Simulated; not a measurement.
# OsBi6K, RPBE with spin-orbit coupling: a self-consistent calculation at fixed positions

Program: an electronic-structure code (development build), plane waves with its own PAW datasets. The cell is a known structure type with other elements put in, at an estimated volume. It was generated, and needn't be a real material.

## Input

Lengths are in Å, energies in eV and positions fractional. Keys for the starting density, mixing and convergence are left out.

```yaml
crystal:
  lattice:
    - [6.39175947, 0.0, 0.0]
    - [-0.79888708, 6.34163499, 0.0]
    - [-0.79888708, -0.90583434, 6.27661552]
  atoms:
    - { symbol: Os, position: [0.0, 0.0, 0.0], spin: 2, spin_axis: [-0.12499, -0.14172, 0.98198] }
    - { symbol: Bi, position: [0.717, 0.789, 0.103] }
    - { symbol: Bi, position: [0.103, 0.717, 0.789] }
    - { symbol: Bi, position: [0.789, 0.103, 0.717] }
    - { symbol: Bi, position: [0.283, 0.211, 0.897] }
    - { symbol: Bi, position: [0.897, 0.283, 0.211] }
    - { symbol: Bi, position: [0.211, 0.897, 0.283] }
    - { symbol: K, position: [0.5, 0.5, 0.5] }
kpoints:
  mp_grid: { grid: [3, 3, 3], shift: [0.5, 0.5, 0.5] }
magnetization:
  noncollinear: true
  spin_orbit: true
scf:
  occupations: { method: fermi_dirac }
hamiltonian:
  pseudopotentials: { kind: paw_fr }
  xc: rpbe
basis:
  ecutwfc: 420
```

## Result

- Free energy: -87682.2772 eV per cell, -10960.2846 eV per atom (its zero depends on the PAW datasets)
- Energy extrapolated to zero smearing: -87682.1790 eV per cell
- Valence electrons: 115
- k-points at the start of the run: 14
- Spin: spinor wavefunctions, with every site's spin moment under 0.01 μB

Electrons near each atom are the smooth valence density's integral over a sphere (radii in Å: Os 1.40, Bi 1.40, K 1.40). The spheres may overlap, only waves up to 11 Å⁻¹ are summed, and the values aren't ionic charges.

| Atom | Electrons |
|---|---|
| Os 1 | 16.57 |
| Bi 2 | 13.12 |
| Bi 3 | 13.12 |
| Bi 4 | 13.12 |
| Bi 5 | 13.12 |
| Bi 6 | 13.12 |
| Bi 7 | 13.12 |
| K 8 | 7.84 |

Long-wave Fourier components of the smooth valence density, as its integral over the cell times exp(-iG·r), in electrons:

| h k l | d, Å | Re | Im |
|---|---|---|---|
| 0 0 1 | 6.277 | 27.6 | 0.00 |
| 1 0 0 | 6.277 | 27.6 | 0.00 |
| 0 1 0 | 6.277 | 27.6 | 0.00 |
| 1 0 -1 | 4.794 | 13.9 | 0.00 |
| 1 -1 0 | 4.794 | 13.9 | 0.00 |
| 0 1 -1 | 4.794 | 13.9 | 0.00 |
| 0 1 1 | 4.152 | 22.5 | 0.00 |
| 1 0 1 | 4.152 | 22.5 | 0.00 |
| 1 1 0 | 4.152 | 22.5 | 0.00 |
| 1 -1 -1 | 3.810 | 17.5 | 0.00 |
| 1 -1 1 | 3.810 | 17.5 | 0.00 |
| 1 1 -1 | 3.810 | 17.5 | 0.00 |
| 1 1 1 | 3.196 | -34.8 | 0.00 |
| 0 0 2 | 3.138 | -10.3 | 0.00 |

This state isn't known to be the ground state.
